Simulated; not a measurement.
# Ge4Cl4O2, PBEsol: a self-consistent calculation at fixed positions

Program: an electronic-structure code (development build), plane waves with its own PAW datasets. The cell is a known structure type with other elements put in, at an estimated volume, with no exact symmetry. It was generated, and needn't be a real material.

## Input

Lengths are in Å, energies in eV and positions fractional. Keys for the starting density, mixing and convergence are left out.

```yaml
crystal:
  lattice:
    - [-3.91251848, 5.00251003, 0.1332588]
    - [3.92820898, 0.14690189, 5.05016537]
    - [4.04872143, 5.10851464, 0.05254494]
  atoms:
    - { symbol: Ge, position: [0.482567, 0.95472, 0.526286] }
    - { symbol: Ge, position: [0.475681, 0.016456, 0.007004] }
    - { symbol: Ge, position: [0.990846, 0.50093, 0.50032] }
    - { symbol: Ge, position: [0.485768, 0.499083, 0.503252] }
    - { symbol: Cl, position: [0.30585, 0.634958, 0.903403] }
    - { symbol: Cl, position: [0.926602, 0.819323, 0.370444] }
    - { symbol: Cl, position: [0.709881, 0.375937, 0.014352] }
    - { symbol: Cl, position: [0.087403, 0.142791, 0.649199] }
    - { symbol: O, position: [0.617169, 0.247961, 0.64046] }
    - { symbol: O, position: [0.403857, 0.739184, 0.393036] }
kpoints:
  mp_grid: { grid: [4, 4, 4], shift: [0.5, 0.5, 0.0] }
magnetization:
  spin_polarized: false
scf:
  occupations: { method: gaussian, width: 0.0493 }
  lower_state_search: "off"
hamiltonian:
  pseudopotentials: { kind: paw }
  xc: pbesol
basis:
  ecutwfc: 420
```

## Result

- Free energy: -22377.3239 eV per cell, -2237.7324 eV per atom (its zero depends on the PAW datasets)
- Energy extrapolated to zero smearing: -22377.3239 eV per cell
- Valence electrons: 96
- k-points at the start of the run: 32
- Spin: not polarised

Electrons near each atom are the smooth valence density's integral over a sphere (radii in Å: Ge 1.40, Cl 1.28, O 0.95). The spheres may overlap, only waves up to 11 Å⁻¹ are summed, and the values aren't ionic charges.

| Atom | Electrons |
|---|---|
| Ge 1 | 13.16 |
| Ge 2 | 12.87 |
| Ge 3 | 13.09 |
| Ge 4 | 13.56 |
| Cl 5 | 6.29 |
| Cl 6 | 6.36 |
| Cl 7 | 6.21 |
| Cl 8 | 6.25 |
| O 9 | 5.69 |
| O 10 | 5.82 |

Long-wave Fourier components of the smooth valence density, as its integral over the cell times exp(-iG·r), in electrons:

| h k l | d, Å | Re | Im |
|---|---|---|---|
| 0 1 1 | 5.394 | 25.6 | -5.93 |
| 1 0 0 | 5.370 | -25.9 | -3.22 |
| 0 0 1 | 5.363 | -28.7 | 5.68 |
| 1 -1 0 | 5.186 | -25.7 | -1.58 |
| 0 1 0 | 5.087 | -2.61 | 2.92 |
| 1 0 1 | 5.051 | -0.18 | -1.65 |
| 1 -1 -1 | 3.979 | -4.02 | -3.26 |
| 1 1 1 | 3.653 | 2.61 | 4.37 |
| 1 -1 1 | 3.520 | -4.94 | -7.40 |
| 0 1 2 | 3.168 | -23.0 | -3.89 |
| 1 0 -1 | 3.167 | -2.30 | 2.75 |
| 1 -2 -1 | 3.102 | 2.56 | -8.68 |
| 2 -1 0 | 3.085 | 22.3 | -2.92 |
| 1 1 0 | 3.022 | -6.07 | -4.47 |

This state isn't known to be the ground state.
